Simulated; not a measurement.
# InSbTeSe2, r2SCAN: a self-consistent calculation at fixed positions

Program: an electronic-structure code (development build), plane waves with its own PAW datasets. The cell is a crystal's, with a point defect. It was generated, and needn't be a real material.

## Input

Lengths are in Å, energies in eV and positions fractional. Keys for the starting density, mixing and convergence are left out.

```yaml
crystal:
  lattice:
    - [2.08329, 3.634243, -0.000384]
    - [-2.10117, 3.644566, 0.003377]
    - [-0.003032, -2.422137, 10.007477]
  atoms:
    - { symbol: In, position: [0.346373, 0.393182, 0.162603] }
    - { symbol: Sb, position: [0.596517, 0.576506, 0.801512] }
    - { symbol: Te, position: [0.232688, 0.191431, 0.626279] }
    - { symbol: Se, position: [0.807265, 0.787064, 0.345518] }
    - { symbol: Se, position: [0.033768, 0.976185, 0.995666] }
kpoints:
  mp_grid: { grid: [5, 5, 2], shift: [0.5, 0.0, 0.5] }
magnetization:
  spin_polarized: false
scf:
  occupations: { method: fermi_dirac, width: 0.0287 }
  lower_state_search: "off"
hamiltonian:
  pseudopotentials: { kind: paw }
  xc: r2scan
basis:
  ecutwfc: 500
```

## Result

- Free energy: -30063.3826 eV per cell, -6012.6765 eV per atom (its zero depends on the PAW datasets)
- Energy extrapolated to zero smearing: -30063.3826 eV per cell
- Valence electrons: 76
- k-points at the start of the run: 25
- Spin: not polarised

Electrons near each atom are the smooth valence density's integral over a sphere (radii in Å: In 1.40, Sb 1.40, Te 1.40, Se 1.40). The spheres may overlap, only waves up to 11 Å⁻¹ are summed, and the values aren't ionic charges.

| Atom | Electrons |
|---|---|
| In 1 | 11.16 |
| Sb 2 | 12.89 |
| Te 3 | 14.00 |
| Se 4 | 14.83 |
| Se 5 | 14.98 |

Long-wave Fourier components of the smooth valence density, as its integral over the cell times exp(-iG·r), in electrons:

| h k l | d, Å | Re | Im |
|---|---|---|---|
| 0 0 1 | 10.008 | 6.89 | 1.36 |
| 0 0 2 | 5.004 | -5.72 | -1.10 |
| 1 1 -1 | 3.613 | 0.72 | -6.12 |
| 0 1 0 | 3.610 | 2.97 | 2.83 |
| 1 0 0 | 3.594 | 4.09 | -3.25 |
| 1 1 0 | 3.538 | -3.40 | 0.70 |
| 0 1 -1 | 3.532 | -6.45 | 2.80 |
| 1 0 -1 | 3.520 | -2.12 | 2.66 |
| 0 0 3 | 3.336 | 14.3 | -0.67 |
| 0 1 1 | 3.274 | 8.92 | -1.07 |
| 1 1 -2 | 3.274 | 10.2 | -3.79 |
| 1 0 1 | 3.259 | 8.67 | -8.90 |
| 1 1 1 | 3.114 | 45.9 | 6.56 |
| 0 1 -2 | 3.107 | 45.1 | -3.31 |

This state isn't known to be the ground state.
